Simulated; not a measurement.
# Ni2Br4, BLYP: a self-consistent calculation at fixed positions

Program: an electronic-structure code (development build), plane waves with its own PAW datasets. The cell is strained, with displaced atoms. It was generated, and needn't be a real material.

## Input

Lengths are in Å, energies in eV and positions fractional. Keys for the starting density, mixing and convergence are left out.

```yaml
crystal:
  lattice:
    - [5.663984, 3.217374, 0.056205]
    - [-1.904238, 3.245509, -0.126724]
    - [2.038183, 0.918893, 6.391957]
  atoms:
    - { symbol: Ni, position: [0.998586, 0.992888, 0.996249] }
    - { symbol: Ni, position: [0.506898, 0.511873, 0.992782] }
    - { symbol: Br, position: [0.244981, 0.500407, 0.758812] }
    - { symbol: Br, position: [0.752832, 0.984346, 0.756279] }
    - { symbol: Br, position: [0.256589, 0.020441, 0.236318] }
    - { symbol: Br, position: [0.755185, 0.520508, 0.221686] }
kpoints:
  mp_grid: { grid: [3, 5, 3], shift: [0.0, 0.0, 0.5] }
magnetization:
  spin_polarized: false
scf:
  occupations: { method: fermi_dirac, width: 0.0175 }
  lower_state_search: "off"
hamiltonian:
  pseudopotentials: { kind: paw }
  xc: blyp
basis:
  ecutwfc: 420
```

## Result

- Free energy: -22876.9011 eV per cell, -3812.8168 eV per atom (its zero depends on the PAW datasets)
- Energy extrapolated to zero smearing: -22876.8920 eV per cell
- Valence electrons: 64
- k-points at the start of the run: 23
- Spin: not polarised

Electrons near each atom are the smooth valence density's integral over a sphere (radii in Å: Ni 1.38, Br 1.40). The spheres may overlap, only waves up to 11 Å⁻¹ are summed, and the values aren't ionic charges.

| Atom | Electrons |
|---|---|
| Ni 1 | 17.19 |
| Ni 2 | 17.16 |
| Br 3 | 6.01 |
| Br 4 | 6.02 |
| Br 5 | 6.00 |
| Br 6 | 6.04 |

Long-wave Fourier components of the smooth valence density, as the integral over the cell of the density times exp(-iG·r), in electrons:

| h k l | d, Å | Re | Im |
|---|---|---|---|
| 0 0 1 | 6.362 | 35.3 | 1.25 |
| 1 0 0 | 6.133 | 0.24 | 0.85 |
| 1 0 1 | 5.421 | -0.07 | 1.20 |
| 1 0 -1 | 3.820 | 0.15 | 1.17 |
| 0 1 0 | 3.756 | 0.02 | 2.18 |
| 0 1 -1 | 3.333 | 0.09 | 2.11 |
| 1 0 2 | 3.317 | 0.56 | 0.29 |
| 2 0 1 | 3.219 | 27.3 | -0.01 |
| 1 1 0 | 3.216 | 26.4 | -0.82 |
| 1 -1 0 | 3.191 | 28.6 | -0.06 |
| 0 0 2 | 3.181 | 15.5 | 0.89 |
| 1 -1 1 | 3.160 | 15.4 | 0.06 |
| 0 1 1 | 3.145 | -0.66 | 1.34 |
| 2 0 0 | 3.067 | 15.5 | -0.59 |

This state isn't known to be the ground state. Spin polarisation was switched off, and a magnetic state may lie much lower.
